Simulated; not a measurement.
# K4W2Re2, PBE: a self-consistent calculation at fixed positions

Program: an electronic-structure code (development build), plane waves with its own PAW datasets. The cell is a known structure type with other elements put in, then strained and with its atoms displaced. It was generated, and needn't be a real material.

## Input

Lengths are in Å, energies in eV and positions fractional. Keys for the starting density, mixing and convergence are left out.

```yaml
crystal:
  lattice:
    - [-6.030122, -0.090688, -0.009678]
    - [-0.052189, -4.020281, 5.157866]
    - [0.068607, 4.034252, 5.168836]
  atoms:
    - { symbol: K, position: [0.746435, 0.318055, 0.007994] }
    - { symbol: K, position: [0.250656, 0.026712, 0.326287] }
    - { symbol: K, position: [0.756781, 0.955291, 0.688719] }
    - { symbol: K, position: [0.252043, 0.701852, 0.956634] }
    - { symbol: W, position: [0.746843, 0.772348, 0.22761] }
    - { symbol: W, position: [0.252322, 0.233662, 0.749406] }
    - { symbol: Re, position: [0.001178, 0.488247, 0.49998] }
    - { symbol: Re, position: [0.505338, 0.486897, 0.497855] }
kpoints:
  mp_grid: { grid: [3, 3, 3], shift: [0.0, 0.5, 0.5] }
magnetization:
  spin_polarized: false
scf:
  occupations: { method: fermi_dirac }
  lower_state_search: "off"
hamiltonian:
  pseudopotentials: { kind: paw }
  xc: pbe
basis:
  ecutwfc: 420
```

## Result

- Free energy: -48642.9885 eV per cell, -6080.3736 eV per atom (its zero depends on the PAW datasets)
- Energy extrapolated to zero smearing: -48642.7820 eV per cell
- Valence electrons: 94
- k-points at the start of the run: 14
- Spin: not polarised

Electrons near each atom are the smooth valence density's integral over a sphere (radii in Å: K 1.40, W 1.40, Re 1.40). The spheres may overlap, only waves up to 11 Å⁻¹ are summed, and the values aren't ionic charges.

| Atom | Electrons |
|---|---|
| K 1 | 7.88 |
| K 2 | 7.88 |
| K 3 | 7.88 |
| K 4 | 7.87 |
| W 5 | 12.17 |
| W 6 | 12.34 |
| Re 7 | 13.35 |
| Re 8 | 13.29 |

Long-wave Fourier components of the smooth valence density, as its integral over the cell times exp(-iG·r), in electrons:

| h k l | d, Å | Re | Im |
|---|---|---|---|
| 0 0 1 | 6.358 | -16.0 | 1.90 |
| 0 1 0 | 6.342 | -13.8 | -0.92 |
| 1 0 0 | 6.028 | -0.38 | 0.35 |
| 0 1 1 | 5.163 | 30.4 | 2.80 |
| 1 0 -1 | 4.431 | -10.7 | 1.52 |
| 1 1 0 | 4.417 | -10.5 | -0.67 |
| 1 -1 0 | 4.322 | 10.8 | -1.00 |
| 1 0 1 | 4.319 | 9.79 | 2.44 |
| 0 1 -1 | 4.026 | -2.89 | 3.45 |
| 1 -1 -1 | 3.928 | -2.18 | 0.66 |
| 1 1 1 | 3.915 | 1.51 | 0.75 |
| 1 1 -1 | 3.395 | 19.1 | -0.42 |
| 1 -1 1 | 3.302 | -18.1 | -0.04 |
| 0 0 2 | 3.179 | 4.81 | 0.80 |

This state isn't known to be the ground state.
